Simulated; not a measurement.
# O6Mo2, PBE +U with spin-orbit coupling: a self-consistent calculation at fixed positions

Program: an electronic-structure code (development build), plane waves with its own PAW datasets. The cell is a known structure type with other elements put in, at an estimated volume. It was generated, and needn't be a real material.

## Input

Lengths are in Å, energies in eV and positions fractional. Keys for the starting density, mixing and convergence are left out.

```yaml
crystal:
  lattice:
    - [5.498344, 0.0, 0.0]
    - [0.0, 5.498344, 0.0]
    - [0.0, 0.0, 3.704803]
  atoms:
    - { symbol: O, position: [0.25, 0.25, 0.478] }
    - { symbol: O, position: [0.75, 0.75, 0.522] }
    - { symbol: Mo, position: [0.25, 0.25, 0.9271], spin: 2, spin_axis: [0.0, 0.0, 1.0] }
    - { symbol: Mo, position: [0.75, 0.75, 0.0729], spin: -2, spin_axis: [0.0, 0.0, 1.0] }
    - { symbol: O, position: [0.0, 0.0, 0.0] }
    - { symbol: O, position: [0.5, 0.0, 0.0] }
    - { symbol: O, position: [0.5, 0.5, 0.0] }
    - { symbol: O, position: [0.0, 0.5, 0.0] }
kpoints:
  mp_grid: { grid: [4, 4, 5], shift: [0.5, 0.5, 0.5] }
magnetization:
  noncollinear: true
  spin_orbit: true
scf:
  occupations: { method: gaussian, width: 0.0724 }
hamiltonian:
  pseudopotentials: { kind: paw_fr }
  xc: pbe
  hubbard:
    projectors: all-electron-ortho-atomic
    sites: [{ species: Mo, l: d, u: 1.81, j: 0.74 }]
basis:
  ecutwfc: 420
```

## Result

- Free energy: -13315.9126 eV per cell, -1664.4891 eV per atom (its zero depends on the PAW datasets)
- Energy extrapolated to zero smearing: -13315.9126 eV per cell
- Valence electrons: 64
- k-points at the start of the run: 11
- Spin: spinor wavefunctions, with every site's spin moment under 0.01 μB

Electrons near each atom are the smooth valence density's integral over a sphere (radii in Å: O 0.95, Mo 1.40). The spheres may overlap, only waves up to 11 Å⁻¹ are summed, and the values aren't ionic charges.

| Atom | Electrons |
|---|---|
| O 1 | 5.90 |
| O 2 | 5.90 |
| Mo 3 | 13.88 |
| Mo 4 | 13.88 |
| O 5 | 5.68 |
| O 6 | 5.68 |
| O 7 | 5.68 |
| O 8 | 5.68 |

Eigenvalues of the Hubbard occupation matrices (spin and orbital together):

- Mo 3 4d: 0.39 0.39 0.39 0.39 0.39 0.39 0.40 0.40 0.42 0.42
- Mo 4 4d: 0.39 0.39 0.39 0.39 0.39 0.39 0.40 0.40 0.42 0.42

Long-wave Fourier components of the smooth valence density, as the integral over the cell of the density times exp(-iG·r), in electrons:

| h k l | d, Å | Re | Im |
|---|---|---|---|
| 1 1 0 | 3.888 | -28.4 | 0.00 |
| 1 -1 0 | 3.888 | 28.4 | 0.00 |
| 0 0 1 | 3.705 | 26.0 | 0.00 |
| 0 1 1 | 3.072 | 5.59 | 0.00 |
| 0 1 -1 | 3.072 | -5.59 | 0.00 |
| 1 0 1 | 3.072 | 5.59 | 0.00 |
| 1 0 -1 | 3.072 | -5.59 | 0.00 |
| 0 2 0 | 2.749 | -5.15 | 0.00 |
| 2 0 0 | 2.749 | -5.15 | 0.00 |
| 1 1 1 | 2.682 | -3.66 | 0.00 |
| 1 1 -1 | 2.682 | -3.66 | 0.00 |
| 1 -1 1 | 2.682 | 3.66 | 0.00 |
| 1 -1 -1 | 2.682 | 3.66 | 0.00 |
| 0 2 1 | 2.208 | 11.2 | 0.00 |

This state isn't known to be the ground state.
